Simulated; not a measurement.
# LiCs2As6Ga, r2SCAN: a self-consistent calculation at fixed positions

Program: an electronic-structure code (development build), plane waves with its own PAW datasets. The cell is a known structure type with other elements put in, then strained and with its atoms displaced. It was generated, and needn't be a real material.

## Input

Lengths are in Å, energies in eV and positions fractional. Keys for the starting density, mixing and convergence are left out.

```yaml
crystal:
  lattice:
    - [3.384753, 5.889833, -0.024368]
    - [-3.398588, 5.897821, -0.006322]
    - [-0.014687, -0.014421, 5.544398]
  atoms:
    - { symbol: Li, position: [0.016315, 0.985175, 0.520536] }
    - { symbol: Cs, position: [0.353509, 0.320041, 0.262673] }
    - { symbol: Cs, position: [0.653743, 0.674542, 0.746598] }
    - { symbol: As, position: [0.141815, 0.153952, 0.75225] }
    - { symbol: As, position: [0.707889, 0.147934, 0.763617] }
    - { symbol: As, position: [0.116408, 0.742216, 0.751719] }
    - { symbol: As, position: [0.278369, 0.86821, 0.254436] }
    - { symbol: As, position: [0.856902, 0.846556, 0.243809] }
    - { symbol: As, position: [0.881249, 0.260219, 0.235251] }
    - { symbol: Ga, position: [0.012853, 0.989024, 0.994823] }
kpoints:
  mp_grid: { grid: [3, 3, 3], shift: [0.0, 0.5, 0.0] }
magnetization:
  spin_polarized: false
scf:
  occupations: { method: cold, width: 0.1022 }
  lower_state_search: "off"
hamiltonian:
  pseudopotentials: { kind: paw }
  xc: r2scan
basis:
  ecutwfc: 500
```

## Result

- Free energy: -44544.8202 eV per cell, -4454.4820 eV per atom (its zero depends on the PAW datasets)
- Energy extrapolated to zero smearing: -44544.8204 eV per cell
- Valence electrons: 124
- k-points at the start of the run: 14
- Spin: not polarised

Electrons near each atom are the smooth valence density's integral over a sphere (radii in Å: Li 1.40, Cs 1.40, As 1.40, Ga 1.40). The spheres may overlap, only waves up to 11 Å⁻¹ are summed, and the values aren't ionic charges.

| Atom | Electrons |
|---|---|
| Li 1 | 4.97 |
| Cs 2 | 6.74 |
| Cs 3 | 6.73 |
| As 4 | 14.15 |
| As 5 | 14.14 |
| As 6 | 14.47 |
| As 7 | 14.28 |
| As 8 | 14.07 |
| As 9 | 14.25 |
| Ga 10 | 14.24 |

Long-wave Fourier components of the smooth valence density, as its integral over the cell times exp(-iG·r), in electrons:

| h k l | d, Å | Re | Im |
|---|---|---|---|
| 1 1 0 | 5.894 | 33.4 | -0.25 |
| 0 1 0 | 5.885 | 39.0 | 0.08 |
| 1 0 0 | 5.873 | 37.0 | -1.10 |
| 0 0 1 | 5.544 | 11.1 | 0.78 |
| 1 1 -1 | 4.049 | 15.2 | -0.55 |
| 1 0 -1 | 4.046 | 5.72 | 1.72 |
| 0 1 1 | 4.040 | 14.5 | -1.35 |
| 0 1 -1 | 4.032 | 3.45 | -0.70 |
| 1 1 1 | 4.028 | 3.41 | 1.05 |
| 1 0 1 | 4.017 | 13.2 | 1.85 |
| 1 2 0 | 3.404 | 2.70 | -0.32 |
| 2 1 0 | 3.397 | 0.72 | -2.03 |
| 1 -1 0 | 3.392 | 5.65 | -4.08 |
| 2 2 0 | 2.947 | -18.0 | -0.17 |

This state isn't known to be the ground state.
